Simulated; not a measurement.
# Mg4Ce4, a composed functional: a self-consistent calculation at fixed positions

Program: an electronic-structure code (development build), plane waves with its own PAW datasets. The cell is a slab in vacuum. It was generated, and needn't be a real material.

## Input

Lengths are in Å, energies in eV and positions fractional. Keys for the starting density, mixing and convergence are left out.

```yaml
crystal:
  lattice:
    - [3.877825, 0.0, 0.0]
    - [-0.105912, -3.884902, 0.0]
    - [0.0, 0.0, 30.91526009]
  atoms:
    - { symbol: Mg, position: [0.996893, 0.88099, 0.34234117] }
    - { symbol: Mg, position: [0.018113, 0.903632, 0.47116536] }
    - { symbol: Mg, position: [0.887652, 0.927661, 0.59492414] }
    - { symbol: Mg, position: [0.776452, 0.844976, 0.72505488] }
    - { symbol: Ce, position: [0.543337, 0.498567, 0.27494512] }
    - { symbol: Ce, position: [0.551073, 0.490563, 0.40646003] }
    - { symbol: Ce, position: [0.388168, 0.380496, 0.53674919] }
    - { symbol: Ce, position: [0.378187, 0.36519, 0.67545055] }
kpoints:
  mp_grid: { grid: [5, 5, 1], shift: [0.0, 0.0, 0.0] }
magnetization:
  spin_polarized: false
scf:
  occupations: { method: methfessel_paxton, width: 0.0408 }
  lower_state_search: standard
hamiltonian:
  pseudopotentials: { kind: paw }
  xc: { exchange: r2scan, correlation: pbe }
efield:
  axis: 3
  dipole_correction: true
  amplitude: 0.068
basis:
  ecutwfc: 500
```

## Result

- Free energy: -34056.3749 eV per cell, -4257.0469 eV per atom (its zero depends on the PAW datasets)
- Energy extrapolated to zero smearing: -34056.3753 eV per cell
- Valence electrons: 88
- k-points at the start of the run: 13
- Spin: not polarised

Electrons near each atom are the smooth valence density's integral over a sphere (radii in Å: Mg 1.40, Ce 1.40). The spheres may overlap, only waves up to 11 Å⁻¹ are summed, and the values aren't ionic charges.

| Atom | Electrons |
|---|---|
| Mg 1 | 8.93 |
| Mg 2 | 8.92 |
| Mg 3 | 8.86 |
| Mg 4 | 8.91 |
| Ce 5 | 9.24 |
| Ce 6 | 9.26 |
| Ce 7 | 9.28 |
| Ce 8 | 9.29 |

Long-wave Fourier components of the smooth valence density, as its integral over the cell times exp(-iG·r), in electrons:

| h k l | d, Å | Re | Im |
|---|---|---|---|
| 0 0 1 | 30.915 | -53.7 | 0.30 |
| 0 0 2 | 15.458 | -3.46 | 0.14 |
| 0 0 3 | 10.305 | 17.1 | -1.61 |
| 0 0 4 | 7.729 | 5.51 | 1.21 |
| 0 0 5 | 6.183 | -13.2 | 3.09 |
| 0 0 6 | 5.152 | -3.84 | -5.79 |
| 0 0 7 | 4.417 | 12.9 | 0.31 |
| 0 1 0 | 3.885 | 2.25 | 10.3 |
| 1 0 0 | 3.876 | 1.55 | 7.23 |
| 0 0 8 | 3.864 | -2.06 | 8.79 |
| 0 1 1 | 3.855 | -1.36 | 2.49 |
| 0 1 -1 | 3.855 | -5.41 | -11.7 |
| 1 0 1 | 3.846 | -7.33 | -0.03 |
| 1 0 -1 | 3.846 | -1.57 | -1.23 |

This state isn't known to be the ground state.
